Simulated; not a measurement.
# O4S2Sc4, HSE06: a self-consistent calculation at fixed positions

Program: an electronic-structure code (development build), plane waves with its own PAW datasets. The cell matches entry 1537470 of the Crystallography Open Database, at 1.022 times its volume per atom.

## Input

Lengths are in Å, energies in eV and positions fractional. Keys for the starting density, mixing and convergence are left out.

```yaml
crystal:
  lattice:
    - [1.772775, 3.070533, 0.0]
    - [-1.772775, 3.070533, 0.0]
    - [0.0, 0.0, 12.611303]
  atoms:
    - { symbol: O, position: [0.3333, 0.3334, 0.0661] }
    - { symbol: O, position: [0.6666, 0.6667, 0.5661] }
    - { symbol: O, position: [0.3333, 0.3334, 0.4339] }
    - { symbol: O, position: [0.6667, 0.6667, 0.9339] }
    - { symbol: S, position: [0.0, 0.0, 0.25] }
    - { symbol: S, position: [0.0, 0.0, 0.75] }
    - { symbol: Sc, position: [0.3333, 0.3334, 0.89298] }
    - { symbol: Sc, position: [0.6666, 0.6667, 0.39298] }
    - { symbol: Sc, position: [0.3333, 0.3334, 0.60702] }
    - { symbol: Sc, position: [0.6667, 0.6667, 0.10702] }
kpoints:
  mp_grid: { grid: [4, 4, 1], shift: [0, 0, 0] }
magnetization:
  spin_polarized: false
scf:
  occupations: { method: fermi_dirac, width: 0.0234 }
hamiltonian:
  pseudopotentials: { kind: paw }
  xc: hse06
basis:
  ecutwfc: 420
```

## Result

The hybrid ran on the mesh above. Its free energy and density were then corrected to a 6×6×2 mesh, by adding the change that a PBE run showed between the two meshes.

- Free energy: -12639.8917 eV per cell, -1263.9892 eV per atom (its zero depends on the PAW datasets)
- Valence electrons: 80
- k-points at the start of the run: 7
- Spin: not polarised

Electrons near each atom are the smooth valence density's integral over a sphere (radii in Å: O 0.95, S 1.32, Sc 1.40). The spheres may overlap, only waves up to 11 Å⁻¹ are summed, and the values aren't ionic charges.

| Atom | Electrons |
|---|---|
| O 1 | 5.79 |
| O 2 | 5.79 |
| O 3 | 5.79 |
| O 4 | 5.79 |
| S 5 | 5.50 |
| S 6 | 5.50 |
| Sc 7 | 9.74 |
| Sc 8 | 9.74 |
| Sc 9 | 9.74 |
| Sc 10 | 9.74 |

Long-wave Fourier components of the smooth valence density, as its integral over the cell times exp(-iG·r), in electrons:

| h k l | d, Å | Re | Im |
|---|---|---|---|
| 0 0 2 | 6.306 | 13.5 | 0.00 |
| 0 0 4 | 3.153 | -19.1 | 0.00 |
| 0 1 0 | 3.071 | -16.5 | 0.01 |
| 1 0 0 | 3.071 | -16.5 | 0.00 |
| 1 1 0 | 3.071 | -16.5 | 0.00 |
| 0 1 1 | 2.983 | 7.01 | 0.00 |
| 0 1 -1 | 2.983 | -7.01 | 0.00 |
| 1 1 1 | 2.983 | -7.01 | 0.00 |
| 1 1 -1 | 2.983 | 7.00 | 0.00 |
| 1 0 1 | 2.983 | 7.01 | 0.00 |
| 1 0 -1 | 2.983 | -7.00 | 0.00 |
| 0 1 2 | 2.761 | -13.1 | 0.00 |
| 0 1 -2 | 2.761 | -13.1 | 0.00 |
| 1 0 2 | 2.761 | -13.1 | 0.00 |

This state isn't known to be the ground state.
